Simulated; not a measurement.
# NaCl, r2SCAN: a self-consistent calculation at fixed positions

Program: an electronic-structure code (development build), plane waves with its own PAW datasets. The cell is a slab in vacuum. It was generated, and needn't be a real material.

## Input

Lengths are in Å, energies in eV and positions fractional. Keys for the starting density, mixing and convergence are left out.

```yaml
crystal:
  lattice:
    - [2.749726, 0.0, 0.0]
    - [-0.380426, 2.819173, 0.0]
    - [0.0, 0.0, 18.39160026]
  atoms:
    - { symbol: Na, position: [0.995809, 0.996013, 0.46216751] }
    - { symbol: Cl, position: [0.5415, 0.465833, 0.5378325] }
kpoints:
  mp_grid: { grid: [7, 6, 1], shift: [0.5, 0.0, 0.0] }
magnetization:
  spin_polarized: false
scf:
  occupations: { method: fermi_dirac }
  lower_state_search: "off"
hamiltonian:
  pseudopotentials: { kind: paw }
  xc: r2scan
efield:
  axis: 3
  dipole_correction: true
basis:
  ecutwfc: 500
```

## Result

- Free energy: -2572.7618 eV per cell, -1286.3809 eV per atom (its zero depends on the PAW datasets)
- Energy extrapolated to zero smearing: -2572.7378 eV per cell
- Valence electrons: 16
- k-points at the start of the run: 22
- Spin: not polarised

Electrons near each atom are the smooth valence density's integral over a sphere (radii in Å: Na 1.40, Cl 1.28). The spheres may overlap, only waves up to 11 Å⁻¹ are summed, and the values aren't ionic charges.

| Atom | Electrons |
|---|---|
| Na 1 | 8.80 |
| Cl 2 | 6.37 |

Long-wave Fourier components of the smooth valence density, as its integral over the cell times exp(-iG·r), in electrons:

| h k l | d, Å | Re | Im |
|---|---|---|---|
| 0 0 1 | 18.392 | -15.3 | -0.42 |
| 0 0 2 | 9.196 | 13.4 | 0.84 |
| 0 0 3 | 6.130 | -10.8 | -1.31 |
| 0 0 4 | 4.598 | 7.69 | 1.88 |
| 0 0 5 | 3.678 | -4.59 | -2.53 |
| 0 0 6 | 3.065 | 1.74 | 3.11 |
| 0 1 0 | 2.819 | 3.31 | -0.53 |
| 0 1 1 | 2.787 | -3.05 | -1.71 |
| 0 1 -1 | 2.787 | -3.43 | 2.72 |
| 1 0 0 | 2.725 | 3.38 | 0.97 |
| 1 0 1 | 2.696 | -3.45 | -3.09 |
| 1 0 -1 | 2.696 | -3.17 | 1.23 |
| 0 1 2 | 2.695 | 2.67 | 3.76 |
| 0 1 -2 | 2.695 | 3.37 | -4.63 |

This state isn't known to be the ground state.
